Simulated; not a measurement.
# CH4, a composed functional: a self-consistent calculation at fixed positions

Program: an electronic-structure code (development build), plane waves with its own PAW datasets. The system is an isolated atom, molecule or cluster in a periodic box.

## Input

Lengths are in Å, energies in eV and positions fractional. Keys for the starting density, mixing and convergence are left out.

```yaml
crystal:
  lattice:
    - [8.778223, 0.0, 0.0]
    - [0.0, 8.69127, 0.0]
    - [0.0, 0.0, 8.807527]
  atoms:
    - { symbol: C, position: [0.505627159, 0.51097963, 0.480395447] }
    - { symbol: H, position: [0.503747272, 0.414532178, 0.409060475] }
    - { symbol: H, position: [0.410426044, 0.585467822, 0.431521365] }
    - { symbol: H, position: [0.470096426, 0.477190886, 0.590939525] }
    - { symbol: H, position: [0.589573956, 0.567621536, 0.485652357] }
kpoints:
  mp_grid: { grid: [1, 1, 1], shift: [0, 0, 0] }
magnetization:
  spin_polarized: false
scf:
  occupations: { method: fermi_dirac }
hamiltonian:
  pseudopotentials: { kind: paw }
  xc:
    exchange: pbe
    correlation: pbe
    exx: { coeff: 0.17, omega: 0.143 }
basis:
  ecutwfc: 420
```

## Result

- Free energy: -314.6849 eV per cell, -62.9370 eV per atom (its zero depends on the PAW datasets)
- Valence electrons: 8
- k-points at the start of the run: 1
- Spin: not polarised

Electrons near each atom are the smooth valence density's integral over a sphere (radii in Å: C 1.06, H 0.66). The spheres may overlap, only waves up to 11 Å⁻¹ are summed, and the values aren't ionic charges.

| Atom | Electrons |
|---|---|
| C 1 | 4.86 |
| H 2 | 0.93 |
| H 3 | 0.82 |
| H 4 | 0.91 |
| H 5 | 1.18 |

Long-wave Fourier components of the smooth valence density, as its integral over the cell times exp(-iG·r), in electrons:

| h k l | d, Å | Re | Im |
|---|---|---|---|
| 0 0 1 | 8.807 | -7.17 | -0.94 |
| 1 0 0 | 8.778 | -7.26 | -0.02 |
| 0 1 0 | 8.691 | -7.21 | 0.52 |
| 1 0 1 | 6.218 | 6.48 | 0.79 |
| 1 0 -1 | 6.218 | 6.54 | -0.87 |
| 0 1 1 | 6.186 | 6.54 | 0.25 |
| 0 1 -1 | 6.186 | 6.39 | -1.31 |
| 1 1 0 | 6.176 | 6.59 | -0.38 |
| 1 -1 0 | 6.176 | 6.52 | 0.37 |
| 1 1 1 | 5.057 | -5.94 | -0.32 |
| 1 1 -1 | 5.057 | -5.87 | 1.23 |
| 1 -1 1 | 5.057 | -5.81 | -0.94 |
| 1 -1 -1 | 5.057 | -5.93 | 0.26 |
| 0 0 2 | 4.404 | 5.14 | 1.52 |

This state isn't known to be the ground state.
